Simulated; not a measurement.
# O4IPrBi2, r2SCAN: a self-consistent calculation at fixed positions

Program: an electronic-structure code (development build), plane waves with its own PAW datasets. The cell is strained, with displaced atoms. It was generated, and needn't be a real material.

## Input

Lengths are in Å, energies in eV and positions fractional. Keys for the starting density, mixing and convergence are left out.

```yaml
crystal:
  lattice:
    - [3.982445, 0.060729, 0.080053]
    - [0.060729, 3.986055, 0.112135]
    - [0.194012, 0.271764, 9.956684]
  atoms:
    - { symbol: O, position: [0.528756, 0.987189, 0.85622] }
    - { symbol: O, position: [0.968631, 0.50492, 0.847389] }
    - { symbol: O, position: [0.512444, 0.985955, 0.149514] }
    - { symbol: O, position: [0.973905, 0.494024, 0.157784] }
    - { symbol: I, position: [0.995377, 0.986584, 0.504219] }
    - { symbol: Pr, position: [0.998631, 0.012543, 0.992422] }
    - { symbol: Bi, position: [0.494051, 0.507081, 0.73506] }
    - { symbol: Bi, position: [0.491336, 0.475172, 0.261336] }
kpoints:
  mp_grid: { grid: [5, 5, 2], shift: [0.0, 0.5, 0.0] }
magnetization:
  spin_polarized: false
scf:
  occupations: { method: cold, width: 0.0474 }
  lower_state_search: standard
hamiltonian:
  pseudopotentials: { kind: paw }
  xc: r2scan
basis:
  ecutwfc: 500
```

## Result

- Free energy: -41576.9023 eV per cell, -5197.1128 eV per atom (its zero depends on the PAW datasets)
- Energy extrapolated to zero smearing: -41576.9030 eV per cell
- Valence electrons: 84
- k-points at the start of the run: 26
- Spin: not polarised

Electrons near each atom are the smooth valence density's integral over a sphere (radii in Å: O 0.95, I 1.40, Pr 1.40, Bi 1.40). The spheres may overlap, only waves up to 11 Å⁻¹ are summed, and the values aren't ionic charges.

| Atom | Electrons |
|---|---|
| O 1 | 5.68 |
| O 2 | 5.69 |
| O 3 | 5.67 |
| O 4 | 5.69 |
| I 5 | 15.13 |
| Pr 6 | 10.34 |
| Bi 7 | 12.61 |
| Bi 8 | 12.67 |

Long-wave Fourier components of the smooth valence density, as the integral over the cell of the density times exp(-iG·r), in electrons:

| h k l | d, Å | Re | Im |
|---|---|---|---|
| 0 0 1 | 9.940 | 7.11 | 0.70 |
| 0 0 2 | 4.970 | -6.48 | -0.15 |
| 0 1 0 | 3.980 | 0.36 | 0.17 |
| 1 0 0 | 3.979 | 0.28 | 2.70 |
| 0 1 1 | 3.767 | -4.72 | -0.45 |
| 1 0 1 | 3.744 | -4.20 | 2.35 |
| 1 0 -1 | 3.646 | -2.79 | 0.91 |
| 0 1 -1 | 3.627 | -0.48 | -1.51 |
| 0 0 3 | 3.313 | -18.8 | 2.91 |
| 0 1 2 | 3.193 | 34.0 | 1.49 |
| 1 0 2 | 3.166 | 31.3 | 0.60 |
| 1 0 -2 | 3.050 | 31.3 | -0.19 |
| 0 1 -2 | 3.027 | 32.1 | 0.80 |
| 1 1 0 | 2.856 | 12.1 | 1.05 |

This state isn't known to be the ground state. Spin polarisation was switched off, and a magnetic state may lie much lower.
